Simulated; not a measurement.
# Ag4Na2Mn2, PBE: a self-consistent calculation at fixed positions

Program: an electronic-structure code (development build), plane waves with its own PAW datasets. The cell is a known structure type with other elements put in, at an estimated volume. It was generated, and needn't be a real material.

## Input

Lengths are in Å, energies in eV and positions fractional. Keys for the starting density, mixing and convergence are left out.

```yaml
crystal:
  lattice:
    - [5.42003529, 0.0, 0.0]
    - [0.0, 3.24065865, 0.0]
    - [0.0, 0.0, 7.16989975]
  atoms:
    - { symbol: Ag, position: [0.25, 0.75, 0.875] }
    - { symbol: Ag, position: [0.75, 0.25, 0.125] }
    - { symbol: Na, position: [0.25, 0.25, 0.125] }
    - { symbol: Na, position: [0.75, 0.75, 0.875] }
    - { symbol: Mn, position: [0.25, 0.25, 0.625], spin: 4.5 }
    - { symbol: Mn, position: [0.75, 0.75, 0.375], spin: 4.5 }
    - { symbol: Ag, position: [0.25, 0.75, 0.375] }
    - { symbol: Ag, position: [0.75, 0.25, 0.625] }
kpoints:
  mp_grid: { grid: [4, 6, 3], shift: [0.0, 0.0, 0.0] }
magnetization:
  spin_polarized: true
scf:
  occupations: { method: tetrahedron }
hamiltonian:
  pseudopotentials: { kind: paw }
  xc: pbe
basis:
  ecutwfc: 420
```

## Result

- Free energy: -41124.6640 eV per cell, -5140.5830 eV per atom (its zero depends on the PAW datasets)
- Valence electrons: 124
- k-points at the start of the run: 24
- Spin: collinear
- Total spin moment of the cell: about 7.9 μB

Electrons near each atom are the smooth valence density's integral over a sphere (radii in Å: Ag 1.40, Na 1.40, Mn 1.40). The spheres may overlap, only waves up to 11 Å⁻¹ are summed, and the values aren't ionic charges. The spin moments are the program's own, from other spheres that don't overlap.

| Atom | Electrons | Spin moment, μB |
|---|---|---|
| Ag 1 | 18.31 | 0.07 |
| Ag 2 | 18.31 | 0.07 |
| Na 3 | 8.98 | 0.00 |
| Na 4 | 8.98 | 0.00 |
| Mn 5 | 14.53 | 3.56 |
| Mn 6 | 14.53 | 3.56 |
| Ag 7 | 18.34 | 0.09 |
| Ag 8 | 18.34 | 0.09 |

Long-wave Fourier components of the smooth valence density, as its integral over the cell times exp(-iG·r), in electrons:

| h k l | d, Å | Re | Im |
|---|---|---|---|
| 0 0 1 | 7.170 | -7.85 | 0.00 |
| 1 0 1 | 4.324 | 6.83 | 0.00 |
| 1 0 -1 | 4.324 | -6.83 | 0.00 |
| 1 0 2 | 2.990 | 16.5 | 0.00 |
| 1 0 -2 | 2.990 | -16.5 | 0.00 |
| 0 1 1 | 2.953 | 5.16 | 0.00 |
| 0 1 -1 | 2.953 | -5.16 | 0.00 |
| 1 1 0 | 2.781 | 14.9 | 0.00 |
| 1 -1 0 | 2.781 | -14.9 | 0.00 |
| 2 0 0 | 2.710 | -78.4 | 0.00 |
| 1 1 1 | 2.593 | 4.47 | 0.00 |
| 1 1 -1 | 2.593 | 4.47 | 0.00 |
| 1 -1 1 | 2.593 | -4.47 | 0.00 |
| 1 -1 -1 | 2.593 | -4.47 | 0.00 |

This state isn't known to be the ground state.
